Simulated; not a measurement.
# Au7Sn2Rb4, a composed functional: a self-consistent calculation at fixed positions

Program: an electronic-structure code (development build), plane waves with its own PAW datasets. The cell is a known structure type with other elements put in, then strained and with its atoms displaced. It was generated, and needn't be a real material.

## Input

Lengths are in Å, energies in eV and positions fractional. Keys for the starting density, mixing and convergence are left out.

```yaml
crystal:
  lattice:
    - [6.801148, -0.052037, 0.060039]
    - [-3.445639, 5.797948, -0.05709]
    - [-3.330114, 1.905486, 9.739588]
  atoms:
    - { symbol: Au, position: [0.784838, 0.198283, 0.77474] }
    - { symbol: Au, position: [0.779864, 0.799309, 0.779335] }
    - { symbol: Au, position: [0.192826, 0.244992, 0.77003] }
    - { symbol: Au, position: [0.182357, 0.763737, 0.229256] }
    - { symbol: Au, position: [0.800697, 0.772752, 0.231437] }
    - { symbol: Au, position: [0.224974, 0.18953, 0.238264] }
    - { symbol: Au, position: [0.009262, 0.018971, 0.997885] }
    - { symbol: Sn, position: [0.416918, 0.533133, 0.324682] }
    - { symbol: Sn, position: [0.543972, 0.467053, 0.648189] }
    - { symbol: Rb, position: [0.200126, 0.82436, 0.564898] }
    - { symbol: Rb, position: [0.828629, 0.215986, 0.434787] }
    - { symbol: Rb, position: [0.309623, 0.660967, 0.952789] }
    - { symbol: Rb, position: [0.705192, 0.317977, 0.053735] }
kpoints:
  mp_grid: { grid: [3, 3, 2], shift: [0.0, 0.0, 0.5] }
magnetization:
  spin_polarized: false
scf:
  occupations: { method: gaussian, width: 0.077 }
  lower_state_search: "off"
hamiltonian:
  pseudopotentials: { kind: paw }
  xc:
    exchange: { pbe: { weight: 1.0, kappa: 0.574, mu: 0.1203 } }
    correlation: pbe
basis:
  ecutwfc: 420
```

## Result

- Free energy: -115574.9594 eV per cell, -8890.3815 eV per atom (its zero depends on the PAW datasets)
- Energy extrapolated to zero smearing: -115574.9539 eV per cell
- Valence electrons: 197
- k-points at the start of the run: 9
- Spin: not polarised

Electrons near each atom are the smooth valence density's integral over a sphere (radii in Å: Au 1.40, Sn 1.40, Rb 1.40). The spheres may overlap, only waves up to 11 Å⁻¹ are summed, and the values aren't ionic charges.

| Atom | Electrons |
|---|---|
| Au 1 | 17.89 |
| Au 2 | 17.93 |
| Au 3 | 17.93 |
| Au 4 | 17.92 |
| Au 5 | 17.91 |
| Au 6 | 18.04 |
| Au 7 | 17.90 |
| Sn 8 | 12.62 |
| Sn 9 | 12.37 |
| Rb 10 | 7.44 |
| Rb 11 | 7.44 |
| Rb 12 | 7.45 |
| Rb 13 | 7.45 |

Long-wave Fourier components of the smooth valence density, as its integral over the cell times exp(-iG·r), in electrons:

| h k l | d, Å | Re | Im |
|---|---|---|---|
| 0 0 1 | 9.777 | 19.0 | -1.59 |
| 1 -1 -1 | 5.761 | 28.9 | 1.67 |
| 1 0 0 | 5.720 | 22.8 | -2.68 |
| 0 1 0 | 5.672 | 11.9 | -1.94 |
| 1 -1 0 | 5.510 | 51.5 | 5.28 |
| 1 0 -1 | 5.390 | 52.2 | 4.93 |
| 0 1 1 | 5.354 | 48.8 | 2.42 |
| 0 0 2 | 4.889 | -65.9 | 2.72 |
| 1 0 1 | 4.582 | -8.10 | 0.06 |
| 0 1 -1 | 4.555 | -7.55 | -2.50 |
| 1 -1 -2 | 4.552 | -8.07 | -3.24 |
| 1 -1 1 | 4.201 | -6.74 | 3.46 |
| 1 0 -2 | 4.110 | 2.56 | -2.61 |
| 0 1 2 | 4.096 | 9.98 | -0.89 |

This state isn't known to be the ground state.
